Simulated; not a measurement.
# YB2Rh2, PBE: a self-consistent calculation at fixed positions

Program: an electronic-structure code (development build), plane waves with its own PAW datasets. The cell is a known structure type with other elements put in, then strained and with its atoms displaced. It was generated, and needn't be a real material.

## Input

Lengths are in Å, energies in eV and positions fractional. Keys for the starting density, mixing and convergence are left out.

```yaml
crystal:
  lattice:
    - [-0.05235, 3.811803, 0.000163]
    - [3.838385, -0.05235, -0.112484]
    - [2.031426, 1.879526, -4.673196]
  atoms:
    - { symbol: "Y", position: [0.020789, 0.997244, 0.978202] }
    - { symbol: B, position: [0.383018, 0.42296, 0.235491] }
    - { symbol: B, position: [0.631002, 0.600918, 0.736582] }
    - { symbol: Rh, position: [0.755757, 0.247838, 0.48288] }
    - { symbol: Rh, position: [0.224566, 0.720145, 0.533595] }
kpoints:
  mp_grid: { grid: [5, 5, 4], shift: [0.5, 0.5, 0.0] }
magnetization:
  spin_polarized: false
scf:
  occupations: { method: fermi_dirac, width: 0.0618 }
  lower_state_search: "off"
hamiltonian:
  pseudopotentials: { kind: paw }
  xc: pbe
basis:
  ecutwfc: 420
```

## Result

- Free energy: -16969.0877 eV per cell, -3393.8175 eV per atom (its zero depends on the PAW datasets)
- Energy extrapolated to zero smearing: -16969.0779 eV per cell
- Valence electrons: 51
- k-points at the start of the run: 51
- Spin: not polarised

Electrons near each atom are the smooth valence density's integral over a sphere (radii in Å: Y 1.40, B 1.15, Rh 1.40). The spheres may overlap, only waves up to 11 Å⁻¹ are summed, and the values aren't ionic charges.

| Atom | Electrons |
|---|---|
| Y 1 | 8.99 |
| B 2 | 2.69 |
| B 3 | 2.91 |
| Rh 4 | 16.63 |
| Rh 5 | 16.69 |

Long-wave Fourier components of the smooth valence density, as its integral over the cell times exp(-iG·r), in electrons:

| h k l | d, Å | Re | Im |
|---|---|---|---|
| 0 0 1 | 4.611 | -19.6 | 2.49 |
| 0 1 1 | 3.615 | 2.67 | 0.88 |
| 1 0 1 | 3.523 | 5.36 | -0.05 |
| 1 0 0 | 3.521 | 6.16 | -0.56 |
| 0 1 0 | 3.467 | 1.21 | 0.11 |
| 1 -1 0 | 2.740 | -12.8 | 0.14 |
| 1 1 1 | 2.666 | -12.4 | -2.10 |
| 0 1 2 | 2.470 | 9.52 | 1.31 |
| 1 -1 -1 | 2.400 | 20.2 | -0.86 |
| 1 0 2 | 2.394 | 1.29 | 0.85 |
| 1 0 -1 | 2.391 | 0.59 | -1.66 |
| 1 1 2 | 2.351 | 19.8 | 1.57 |
| 0 1 -1 | 2.331 | 8.45 | 0.07 |
| 1 -1 1 | 2.314 | 20.0 | -1.44 |

This state isn't known to be the ground state.
